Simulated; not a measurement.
# COSH4, r2SCAN: a self-consistent calculation at fixed positions

Program: an electronic-structure code (development build), plane waves with its own PAW datasets. The system is an isolated atom, molecule or cluster in a periodic box.

## Input

Lengths are in Å, energies in eV and positions fractional. Keys for the starting density, mixing and convergence are left out.

```yaml
crystal:
  lattice:
    - [15.119871, 0.0, 0.0]
    - [0.0, 14.670968, 0.0]
    - [0.0, 0.0, 13.593097]
  atoms:
    - { symbol: C, position: [0.465326481, 0.446492492, 0.517972356] }
    - { symbol: O, position: [0.450391956, 0.543141138, 0.538388907] }
    - { symbol: S, position: [0.548707713, 0.592470979, 0.504837474] }
    - { symbol: H, position: [0.395429662, 0.407529021, 0.545273477] }
    - { symbol: H, position: [0.463632982, 0.428552536, 0.439844241] }
    - { symbol: H, position: [0.525342072, 0.419292119, 0.560155759] }
    - { symbol: H, position: [0.604570338, 0.543204673, 0.547836515] }
kpoints:
  mp_grid: { grid: [1, 1, 1], shift: [0.0, 0.0, 0.0] }
magnetization:
  spin_polarized: false
scf:
  occupations: { method: fermi_dirac }
  lower_state_search: "off"
hamiltonian:
  pseudopotentials: { kind: paw }
  xc: r2scan
basis:
  ecutwfc: 500
```

## Result

- Free energy: -1787.7002 eV per cell, -255.3857 eV per atom (its zero depends on the PAW datasets)
- Energy extrapolated to zero smearing: -1787.7002 eV per cell
- Valence electrons: 20
- k-points at the start of the run: 1
- Spin: not polarised

Electrons near each atom are the smooth valence density's integral over a sphere (radii in Å: C 1.06, O 0.95, S 1.32, H 0.66). The spheres may overlap, only waves up to 11 Å⁻¹ are summed, and the values aren't ionic charges.

| Atom | Electrons |
|---|---|
| C 1 | 4.45 |
| O 2 | 5.80 |
| S 3 | 5.84 |
| H 4 | 0.72 |
| H 5 | 0.88 |
| H 6 | 0.82 |
| H 7 | 0.87 |

Long-wave Fourier components of the smooth valence density, as its integral over the cell times exp(-iG·r), in electrons:

| h k l | d, Å | Re | Im |
|---|---|---|---|
| 1 0 0 | 15.120 | -18.5 | -1.04 |
| 0 1 0 | 14.671 | -17.7 | 2.44 |
| 0 0 1 | 13.593 | -19.0 | 2.59 |
| 1 1 0 | 10.529 | 15.2 | -1.08 |
| 1 -1 0 | 10.529 | 17.6 | 3.38 |
| 1 0 1 | 10.109 | 17.9 | -1.36 |
| 1 0 -1 | 10.109 | 17.2 | 3.35 |
| 0 1 1 | 9.971 | 16.6 | -4.70 |
| 0 1 -1 | 9.971 | 17.1 | 0.01 |
| 1 1 1 | 8.324 | -14.6 | 3.17 |
| 1 1 -1 | 8.324 | -14.3 | -1.08 |
| 1 -1 1 | 8.324 | -17.3 | -1.09 |
| 1 -1 -1 | 8.324 | -16.1 | -5.41 |
| 2 0 0 | 7.560 | 14.5 | 2.03 |

This state isn't known to be the ground state.
